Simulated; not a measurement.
# I2N2Ca4Pt, r2SCAN: a self-consistent calculation at fixed positions

Program: an electronic-structure code (development build), plane waves with its own PAW datasets. The cell is a crystal's, with a point defect. It was generated, and needn't be a real material.

## Input

Lengths are in Å, energies in eV and positions fractional. Keys for the starting density, mixing and convergence are left out.

```yaml
crystal:
  lattice:
    - [1.97976, 3.377508, -0.000796]
    - [-1.929018, 3.348211, -0.00983]
    - [0.051682, -0.035099, 22.135734]
  atoms:
    - { symbol: I, position: [0.357676, 0.32388, 0.763095] }
    - { symbol: I, position: [0.673498, 0.712729, 0.245127] }
    - { symbol: "N", position: [0.989696, 0.979295, 0.994849] }
    - { symbol: "N", position: [0.908167, 0.081306, 0.502207] }
    - { symbol: Ca, position: [0.334949, 0.365243, 0.099132] }
    - { symbol: Ca, position: [0.698319, 0.692185, 0.589237] }
    - { symbol: Ca, position: [0.384183, 0.324647, 0.414695] }
    - { symbol: Ca, position: [0.690449, 0.596716, 0.919485] }
    - { symbol: Pt, position: [0.942614, 0.178639, 0.32836] }
kpoints:
  mp_grid: { grid: [5, 5, 1], shift: [0.0, 0.0, 0.0] }
magnetization:
  spin_polarized: false
scf:
  occupations: { method: fermi_dirac, width: 0.0405 }
  lower_state_search: "off"
hamiltonian:
  pseudopotentials: { kind: paw }
  xc: r2scan
total_charge: -1
basis:
  ecutwfc: 500
```

## Result

- Free energy: -35642.2393 eV per cell, -3960.2488 eV per atom (its zero depends on the PAW datasets)
- Energy extrapolated to zero smearing: -35642.2155 eV per cell
- Valence electrons: 103
- k-points at the start of the run: 13
- Spin: not polarised

Electrons near each atom are the smooth valence density's integral over a sphere (radii in Å: I 1.40, N 1.02, Ca 1.40, Pt 1.40). The spheres may overlap, only waves up to 11 Å⁻¹ are summed, and the values aren't ionic charges.

| Atom | Electrons |
|---|---|
| I 1 | 15.11 |
| I 2 | 15.15 |
| N 3 | 4.41 |
| N 4 | 4.40 |
| Ca 5 | 8.25 |
| Ca 6 | 8.29 |
| Ca 7 | 8.46 |
| Ca 8 | 8.30 |
| Pt 9 | 17.00 |

Long-wave Fourier components of the smooth valence density, as its integral over the cell times exp(-iG·r), in electrons:

| h k l | d, Å | Re | Im |
|---|---|---|---|
| 0 0 1 | 22.136 | -6.75 | -16.3 |
| 0 0 2 | 11.068 | -15.4 | 15.3 |
| 0 0 3 | 7.378 | 10.5 | 2.65 |
| 0 0 4 | 5.534 | 12.7 | -14.1 |
| 0 0 5 | 4.427 | -1.12 | 14.9 |
| 0 0 6 | 3.689 | -25.9 | 11.2 |
| 1 0 0 | 3.401 | -5.61 | 9.95 |
| 1 0 1 | 3.363 | 6.88 | -14.4 |
| 1 1 0 | 3.363 | -6.22 | -2.59 |
| 1 0 -1 | 3.361 | -15.6 | 4.65 |
| 0 1 0 | 3.357 | -9.19 | -12.3 |
| 1 1 -1 | 3.326 | 11.0 | 7.62 |
| 1 1 1 | 3.323 | -15.5 | -2.30 |
| 0 1 -1 | 3.322 | -6.77 | 12.8 |

This state isn't known to be the ground state.
